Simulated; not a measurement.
# Mg2Dy2, r2SCAN: a self-consistent calculation at fixed positions

Program: an electronic-structure code (development build), plane waves with its own PAW datasets. The cell matches entry 1524929 of the Crystallography Open Database, at 1.042 times its volume per atom.

## Input

Lengths are in Å, energies in eV and positions fractional. Keys for the starting density, mixing and convergence are left out.

```yaml
crystal:
  lattice:
    - [3.8382373, 3.8382373, 0.0]
    - [0.0, 3.8382373, 3.8382373]
    - [3.8382373, 0.0, 3.8382373]
  atoms:
    - { symbol: Mg, position: [0.25, 0.25, 0.25] }
    - { symbol: Mg, position: [0.75, 0.75, 0.75] }
    - { symbol: Dy, position: [0.0, 0.0, 0.0] }
    - { symbol: Dy, position: [0.5, 0.5, 0.5] }
kpoints:
  mp_grid: { grid: [4, 4, 4], shift: [0.0, 0.0, 0.0] }
magnetization:
  spin_polarized: true
scf:
  occupations: { method: fermi_dirac }
hamiltonian:
  pseudopotentials: { kind: paw }
  xc: r2scan
basis:
  ecutwfc: 500
```

## Result

- Free energy: -25089.6811 eV per cell, -6272.4203 eV per atom (its zero depends on the PAW datasets)
- Energy extrapolated to zero smearing: -25089.5225 eV per cell
- Valence electrons: 60
- k-points at the start of the run: 36 (the crystal's symmetry wasn't imposed)
- Spin: collinear
- Total spin moment of the cell: about 10.4 μB

Electrons near each atom are the smooth valence density's integral over a sphere (radii in Å: Mg 1.40, Dy 1.40). The spheres may overlap, only waves up to 11 Å⁻¹ are summed, and the values aren't ionic charges. The spin moments are the program's own, from other spheres that don't overlap.

| Atom | Electrons | Spin moment, μB |
|---|---|---|
| Mg 1 | 8.92 | 0.08 |
| Mg 2 | 8.92 | 0.08 |
| Dy 3 | 17.75 | 4.79 |
| Dy 4 | 17.75 | 4.79 |

Long-wave Fourier components of the smooth valence density, as its integral over the cell times exp(-iG·r), in electrons:

| h k l | d, Å | Re | Im |
|---|---|---|---|
| 0 1 1 | 3.838 | 13.4 | 0.00 |
| 1 0 1 | 3.838 | 13.4 | 0.00 |
| 1 1 0 | 3.838 | 13.4 | 0.00 |
| 1 2 1 | 2.714 | 36.8 | 0.00 |
| 2 1 1 | 2.714 | 36.8 | 0.00 |
| 0 1 -1 | 2.714 | 36.8 | 0.00 |
| 1 0 -1 | 2.714 | 36.8 | 0.00 |
| 1 1 2 | 2.714 | 36.8 | 0.00 |
| 1 -1 0 | 2.714 | 36.8 | 0.00 |
| 0 0 2 | 2.216 | 7.51 | 0.00 |
| 0 2 0 | 2.216 | 7.51 | 0.00 |
| 2 0 0 | 2.216 | 7.51 | 0.00 |
| 2 2 2 | 2.216 | 7.51 | 0.00 |
| 0 2 2 | 1.919 | 27.8 | 0.00 |

This state isn't known to be the ground state. An open f shell has many self-consistent states, and a run often ends in a higher one.
